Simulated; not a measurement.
# HgSr2O6Co, PBE +U: a self-consistent calculation at fixed positions

Program: an electronic-structure code (development build), plane waves with its own PAW datasets. The cell is a known structure type with other elements put in, then strained and with its atoms displaced. It was generated, and needn't be a real material.

## Input

Lengths are in Å, energies in eV and positions fractional. Keys for the starting density, mixing and convergence are left out.

```yaml
crystal:
  lattice:
    - [-0.0688, 4.147565, 4.196634]
    - [4.094892, -0.00322, 4.131054]
    - [4.097718, 4.084812, -0.006046]
  atoms:
    - { symbol: Hg, position: [0.004065, 0.000926, 0.998506] }
    - { symbol: Sr, position: [0.245915, 0.24768, 0.255367] }
    - { symbol: Sr, position: [0.749973, 0.749636, 0.751197] }
    - { symbol: O, position: [0.747776, 0.255518, 0.242874] }
    - { symbol: O, position: [0.247853, 0.750444, 0.245355] }
    - { symbol: O, position: [0.247908, 0.760897, 0.746556] }
    - { symbol: O, position: [0.763272, 0.260432, 0.738941] }
    - { symbol: O, position: [0.251886, 0.241814, 0.754973] }
    - { symbol: O, position: [0.760578, 0.750157, 0.23874] }
    - { symbol: Co, position: [0.490359, 0.50299, 0.512679] }
kpoints:
  mp_grid: { grid: [4, 4, 4], shift: [0.5, 0.5, 0.5] }
magnetization:
  spin_polarized: true
scf:
  occupations: { method: cold, width: 0.2963 }
hamiltonian:
  pseudopotentials: { kind: paw }
  xc: pbe
  hubbard:
    projectors: all-electron-ortho-atomic
    sites: [{ species: Co, l: d, u: 5.2, j: 0.42 }]
    double_counting: amf
basis:
  ecutwfc: 420
```

## Result

- Free energy: -29431.2225 eV per cell, -2943.1222 eV per atom (its zero depends on the PAW datasets)
- Energy extrapolated to zero smearing: -29431.2911 eV per cell
- Valence electrons: 93
- k-points at the start of the run: 32
- Spin: collinear
- Total spin moment of the cell: about 0.9 μB

Electrons near each atom are the smooth valence density's integral over a sphere (radii in Å: Hg 1.40, Sr 1.40, O 0.95, Co 1.39). The spheres may overlap, only waves up to 11 Å⁻¹ are summed, and the values aren't ionic charges. The spin moments are the program's own, from other spheres that don't overlap.

| Atom | Electrons | Spin moment, μB |
|---|---|---|
| Hg 1 | 19.16 | 0.06 |
| Sr 2 | 7.93 | 0.00 |
| Sr 3 | 7.93 | 0.00 |
| O 4 | 5.56 | -0.01 |
| O 5 | 5.59 | 0.00 |
| O 6 | 5.60 | 0.01 |
| O 7 | 5.58 | 0.01 |
| O 8 | 5.60 | 0.03 |
| O 9 | 5.56 | -0.01 |
| Co 10 | 16.28 | 0.70 |

Eigenvalues of the Hubbard occupation matrices (spin up; spin down):

- Co 10 3d: 0.17 0.74 1.00 1.00 1.00; 0.09 0.13 0.95 0.96 1.00

Long-wave Fourier components of the smooth valence density, as its integral over the cell times exp(-iG·r), in electrons:

| h k l | d, Å | Re | Im |
|---|---|---|---|
| 1 0 0 | 4.854 | 2.56 | -1.32 |
| 0 0 1 | 4.757 | 1.81 | 1.31 |
| 0 1 0 | 4.753 | 1.69 | 0.19 |
| 1 1 1 | 4.748 | 2.40 | 0.18 |
| 1 1 0 | 4.166 | 26.9 | -1.14 |
| 0 1 1 | 4.130 | 26.8 | -0.34 |
| 1 0 1 | 4.117 | 26.8 | -0.27 |
| 1 0 -1 | 2.958 | 24.3 | 1.58 |
| 2 1 1 | 2.949 | 24.5 | 0.70 |
| 1 -1 0 | 2.939 | 24.3 | -0.37 |
| 1 2 1 | 2.908 | 24.0 | -1.19 |
| 0 1 -1 | 2.908 | 24.1 | 0.78 |
| 1 1 2 | 2.893 | 23.9 | -2.05 |
| 2 1 0 | 2.533 | -0.68 | -1.83 |

This state isn't known to be the ground state.
